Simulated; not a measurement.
# O6Tb2K4, PBE: a self-consistent calculation at fixed positions

Program: an electronic-structure code (development build), plane waves with its own PAW datasets. The cell is disordered. It was generated, and needn't be a real material.

## Input

Lengths are in Å, energies in eV and positions fractional. Keys for the starting density, mixing and convergence are left out.

```yaml
crystal:
  lattice:
    - [6.557883, -1.380557, 0.716769]
    - [-0.891898, 6.427015, -0.450077]
    - [0.222652, -0.957604, 6.62064]
  atoms:
    - { symbol: O, position: [0.083173, 0.696492, 0.926045] }
    - { symbol: O, position: [0.831321, 0.698677, 0.871255] }
    - { symbol: O, position: [0.175926, 0.368291, 0.515244] }
    - { symbol: O, position: [0.833251, 0.993071, 0.570518] }
    - { symbol: Tb, position: [0.167619, 0.029669, 0.227576] }
    - { symbol: Tb, position: [0.700154, 0.427888, 0.36165] }
    - { symbol: K, position: [0.54246, 0.305598, 0.8793] }
    - { symbol: K, position: [0.613928, 0.868998, 0.230709] }
    - { symbol: K, position: [0.027305, 0.263329, 0.88438] }
    - { symbol: K, position: [0.466647, 0.745918, 0.731724] }
    - { symbol: O, position: [0.103879, 0.707592, 0.606337] }
    - { symbol: O, position: [0.100012, 0.649319, 0.331313] }
kpoints:
  mp_grid: { grid: [3, 3, 3], shift: [0.5, 0.0, 0.5] }
magnetization:
  spin_polarized: false
scf:
  occupations: { method: fermi_dirac }
  lower_state_search: "off"
hamiltonian:
  pseudopotentials: { kind: paw }
  xc: pbe
basis:
  ecutwfc: 420
```

## Result

- Free energy: -29421.5207 eV per cell, -2451.7934 eV per atom (its zero depends on the PAW datasets)
- Energy extrapolated to zero smearing: -29420.5849 eV per cell
- Valence electrons: 110
- k-points at the start of the run: 14
- Spin: not polarised

Electrons near each atom are the smooth valence density's integral over a sphere (radii in Å: O 0.95, Tb 1.40, K 1.40). The spheres may overlap, only waves up to 11 Å⁻¹ are summed, and the values aren't ionic charges.

| Atom | Electrons |
|---|---|
| O 1 | 5.37 |
| O 2 | 5.35 |
| O 3 | 5.34 |
| O 4 | 5.39 |
| Tb 5 | 16.74 |
| Tb 6 | 16.76 |
| K 7 | 7.89 |
| K 8 | 7.90 |
| K 9 | 7.88 |
| K 10 | 7.90 |
| O 11 | 5.24 |
| O 12 | 5.39 |

Long-wave Fourier components of the smooth valence density, as its integral over the cell times exp(-iG·r), in electrons:

| h k l | d, Å | Re | Im |
|---|---|---|---|
| 0 0 1 | 6.504 | -6.52 | -10.4 |
| 1 0 0 | 6.298 | 12.6 | 0.63 |
| 0 1 0 | 6.021 | -3.45 | 5.19 |
| 1 -1 0 | 5.273 | 2.48 | -15.8 |
| 0 1 -1 | 4.847 | 13.8 | 8.89 |
| 1 0 1 | 4.773 | -1.39 | -5.28 |
| 1 -1 1 | 4.664 | -16.3 | -7.92 |
| 1 0 -1 | 4.311 | 1.22 | -3.21 |
| 0 1 1 | 4.086 | 1.53 | -8.33 |
| 1 1 0 | 3.789 | 6.31 | -8.21 |
| 1 -1 -1 | 3.695 | 21.0 | -0.41 |
| 1 1 -1 | 3.341 | 10.6 | 1.79 |
| 0 0 2 | 3.252 | -14.9 | 20.0 |
| 2 -1 0 | 3.248 | 2.52 | -1.55 |

This state isn't known to be the ground state.
